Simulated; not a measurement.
# O3PbTi, PBE with spin-orbit coupling: a self-consistent calculation at fixed positions

Program: an electronic-structure code (development build), plane waves with its own PAW datasets. The cell matches entry 1521255 of the Crystallography Open Database, at 1.000 times its volume per atom.

## Input

Lengths are in Å, energies in eV and positions fractional. Keys for the starting density, mixing and convergence are left out.

```yaml
crystal:
  lattice:
    - [3.9039, 0.0, 0.0]
    - [0.0, 3.9039, 0.0]
    - [0.0, 0.0, 4.1348]
  atoms:
    - { symbol: O, position: [0.5, 0.0, 0.613] }
    - { symbol: O, position: [0.0, 0.5, 0.613] }
    - { symbol: O, position: [0.5, 0.5, 0.1339] }
    - { symbol: Pb, position: [0.0, 0.0, 0.0] }
    - { symbol: Ti, position: [0.5, 0.5, 0.5281] }
kpoints:
  mp_grid: { grid: [5, 5, 4], shift: [0.0, 0.0, 0.5] }
magnetization:
  noncollinear: true
  spin_orbit: true
scf:
  occupations: { method: fermi_dirac }
hamiltonian:
  pseudopotentials: { kind: paw_fr }
  xc: pbe
basis:
  ecutwfc: 420
```

## Result

- Free energy: -16150.6379 eV per cell, -3230.1276 eV per atom (its zero depends on the PAW datasets)
- Energy extrapolated to zero smearing: -16150.6379 eV per cell
- Valence electrons: 44
- k-points at the start of the run: 12
- Spin: spinor wavefunctions, with every site's spin moment under 0.01 μB

Electrons near each atom are the smooth valence density's integral over a sphere (radii in Å: O 0.95, Pb 1.40, Ti 1.40). The spheres may overlap, only waves up to 11 Å⁻¹ are summed, and the values aren't ionic charges.

| Atom | Electrons |
|---|---|
| O 1 | 5.70 |
| O 2 | 5.70 |
| O 3 | 5.80 |
| Pb 4 | 11.85 |
| Ti 5 | 12.54 |

Long-wave Fourier components of the smooth valence density, as its integral over the cell times exp(-iG·r), in electrons:

| h k l | d, Å | Re | Im |
|---|---|---|---|
| 0 0 1 | 4.135 | -3.51 | 4.42 |
| 0 1 0 | 3.904 | -4.34 | 0.00 |
| 1 0 0 | 3.904 | -4.34 | 0.00 |
| 0 1 1 | 2.839 | 10.9 | 2.01 |
| 0 1 -1 | 2.839 | 10.9 | -2.01 |
| 1 0 1 | 2.839 | 10.9 | 2.01 |
| 1 0 -1 | 2.839 | 10.9 | -2.01 |
| 1 1 0 | 2.760 | 9.28 | 0.00 |
| 1 -1 0 | 2.760 | 9.28 | 0.00 |
| 1 1 1 | 2.296 | 7.65 | -6.46 |
| 1 1 -1 | 2.296 | 7.65 | 6.46 |
| 1 -1 1 | 2.296 | 7.65 | -6.46 |
| 1 -1 -1 | 2.296 | 7.65 | 6.46 |
| 0 0 2 | 2.067 | 9.75 | -11.2 |

This state isn't known to be the ground state.
